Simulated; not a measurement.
# EuBi2Mg2, PBE: a self-consistent calculation at fixed positions

Program: an electronic-structure code (development build), plane waves with its own PAW datasets. The cell is strained, with displaced atoms. It was generated, and needn't be a real material.

## Input

Lengths are in Å, energies in eV and positions fractional. Keys for the starting density, mixing and convergence are left out.

```yaml
crystal:
  lattice:
    - [4.826008, -0.031996, 0.188575]
    - [-2.440713, 3.985173, -0.176373]
    - [0.309701, -0.155665, 7.894045]
  atoms:
    - { symbol: Eu, position: [0.06064, 0.040259, 0.997577] }
    - { symbol: Bi, position: [0.692561, 0.385925, 0.283026] }
    - { symbol: Bi, position: [0.356566, 0.652026, 0.764087] }
    - { symbol: Mg, position: [0.643349, 0.331948, 0.625519] }
    - { symbol: Mg, position: [0.370627, 0.664242, 0.379602] }
kpoints:
  mp_grid: { grid: [5, 5, 3], shift: [0.0, 0.0, 0.5] }
magnetization:
  spin_polarized: false
scf:
  occupations: { method: fermi_dirac }
  lower_state_search: "off"
hamiltonian:
  pseudopotentials: { kind: paw }
  xc: pbe
basis:
  ecutwfc: 420
```

## Result

- Free energy: -37402.2848 eV per cell, -7480.4570 eV per atom (its zero depends on the PAW datasets)
- Energy extrapolated to zero smearing: -37401.8064 eV per cell
- Valence electrons: 67
- k-points at the start of the run: 38
- Spin: not polarised

Electrons near each atom are the smooth valence density's integral over a sphere (radii in Å: Eu 1.40, Bi 1.40, Mg 1.40). The spheres may overlap, only waves up to 11 Å⁻¹ are summed, and the values aren't ionic charges.

| Atom | Electrons |
|---|---|
| Eu 1 | 14.72 |
| Bi 2 | 13.11 |
| Bi 3 | 13.08 |
| Mg 4 | 8.98 |
| Mg 5 | 8.99 |

Long-wave Fourier components of the smooth valence density, as its integral over the cell times exp(-iG·r), in electrons:

| h k l | d, Å | Re | Im |
|---|---|---|---|
| 0 0 1 | 7.871 | 0.38 | 0.69 |
| 1 -1 0 | 4.137 | 0.23 | -1.03 |
| 1 0 0 | 4.096 | -9.44 | -2.44 |
| 0 1 0 | 3.967 | -10.1 | -1.44 |
| 0 0 2 | 3.936 | -7.15 | 6.28 |
| 1 -1 1 | 3.801 | 7.11 | 1.09 |
| 1 0 1 | 3.703 | 26.3 | -9.20 |
| 0 1 -1 | 3.600 | 21.8 | -2.63 |
| 1 0 -1 | 3.567 | 9.52 | -4.62 |
| 1 -1 -1 | 3.537 | 22.2 | 0.72 |
| 0 1 1 | 3.487 | 12.6 | 0.79 |
| 1 -1 2 | 2.985 | 2.55 | -1.95 |
| 1 0 2 | 2.905 | 24.4 | -6.53 |
| 0 1 -2 | 2.851 | 29.1 | -0.52 |

This state isn't known to be the ground state.
